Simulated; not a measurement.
# Mo2Te4ISrSn4Bi2, LDA: a self-consistent calculation at fixed positions

Program: an electronic-structure code (development build), plane waves with its own PAW datasets. The cell is a stack of two films. It was generated, and needn't be a real material.

## Input

Lengths are in Å, energies in eV and positions fractional. Keys for the starting density, mixing and convergence are left out.

```yaml
crystal:
  lattice:
    - [3.933228, -0.019393, 0.021068]
    - [0.060651, -12.669407, -0.163831]
    - [0.04385, 0.109034, 8.022892]
  atoms:
    - { symbol: Mo, position: [0.888091, 0.461851, 0.136527] }
    - { symbol: Mo, position: [0.413056, 0.991423, 0.252036] }
    - { symbol: Te, position: [0.894182, 0.110556, 0.104437] }
    - { symbol: Te, position: [0.434599, 0.602518, 0.243348] }
    - { symbol: Te, position: [0.924122, 0.849286, 0.108367] }
    - { symbol: Te, position: [0.411005, 0.358087, 0.242207] }
    - { symbol: I, position: [0.916383, 0.299695, 0.793991] }
    - { symbol: Sr, position: [0.89231, 0.800697, 0.799136] }
    - { symbol: Sn, position: [0.408883, 0.659844, 0.816466] }
    - { symbol: Sn, position: [0.900883, 0.662566, 0.556282] }
    - { symbol: Sn, position: [0.372394, 0.941329, 0.812119] }
    - { symbol: Sn, position: [0.896278, 0.955053, 0.550168] }
    - { symbol: Bi, position: [0.391578, 0.538881, 0.535079] }
    - { symbol: Bi, position: [0.420994, 0.04854, 0.5427] }
kpoints:
  mp_grid: { grid: [5, 2, 3], shift: [0.5, 0.5, 0.5] }
magnetization:
  spin_polarized: false
scf:
  occupations: { method: fermi_dirac }
  lower_state_search: "off"
hamiltonian:
  pseudopotentials: { kind: paw }
  xc: lda
basis:
  ecutwfc: 420
```

## Result

- Free energy: -95464.3769 eV per cell, -6818.8841 eV per atom (its zero depends on the PAW datasets)
- Energy extrapolated to zero smearing: -95464.1997 eV per cell
- Valence electrons: 205
- k-points at the start of the run: 15
- Spin: not polarised

Electrons near each atom are the smooth valence density's integral over a sphere (radii in Å: Mo 1.40, Te 1.40, I 1.40, Sr 1.40, Sn 1.40, Bi 1.40). The spheres may overlap, only waves up to 11 Å⁻¹ are summed, and the values aren't ionic charges.

| Atom | Electrons |
|---|---|
| Mo 1 | 12.68 |
| Mo 2 | 12.71 |
| Te 3 | 14.07 |
| Te 4 | 14.35 |
| Te 5 | 14.25 |
| Te 6 | 14.28 |
| I 7 | 15.00 |
| Sr 8 | 9.00 |
| Sn 9 | 12.56 |
| Sn 10 | 12.80 |
| Sn 11 | 12.59 |
| Sn 12 | 13.12 |
| Bi 13 | 13.36 |
| Bi 14 | 13.78 |

Long-wave Fourier components of the smooth valence density, as its integral over the cell times exp(-iG·r), in electrons:

| h k l | d, Å | Re | Im |
|---|---|---|---|
| 0 1 0 | 12.665 | 8.13 | 21.4 |
| 0 0 1 | 8.021 | -0.77 | -7.92 |
| 0 1 -1 | 6.859 | 16.6 | -18.0 |
| 0 1 1 | 6.696 | -11.4 | 1.19 |
| 0 2 0 | 6.333 | 32.9 | -0.03 |
| 0 2 -1 | 5.036 | -22.1 | 46.0 |
| 0 2 1 | 4.907 | -21.7 | -4.98 |
| 0 3 0 | 4.222 | 35.5 | 15.3 |
| 0 0 2 | 4.010 | -25.1 | -31.2 |
| 1 0 0 | 3.933 | -2.28 | 1.24 |
| 0 1 -2 | 3.853 | 13.2 | 12.3 |
| 0 1 2 | 3.794 | 13.4 | 1.92 |
| 0 3 -1 | 3.777 | -7.49 | -25.8 |
| 1 1 0 | 3.767 | 13.1 | 1.05 |

This state isn't known to be the ground state.
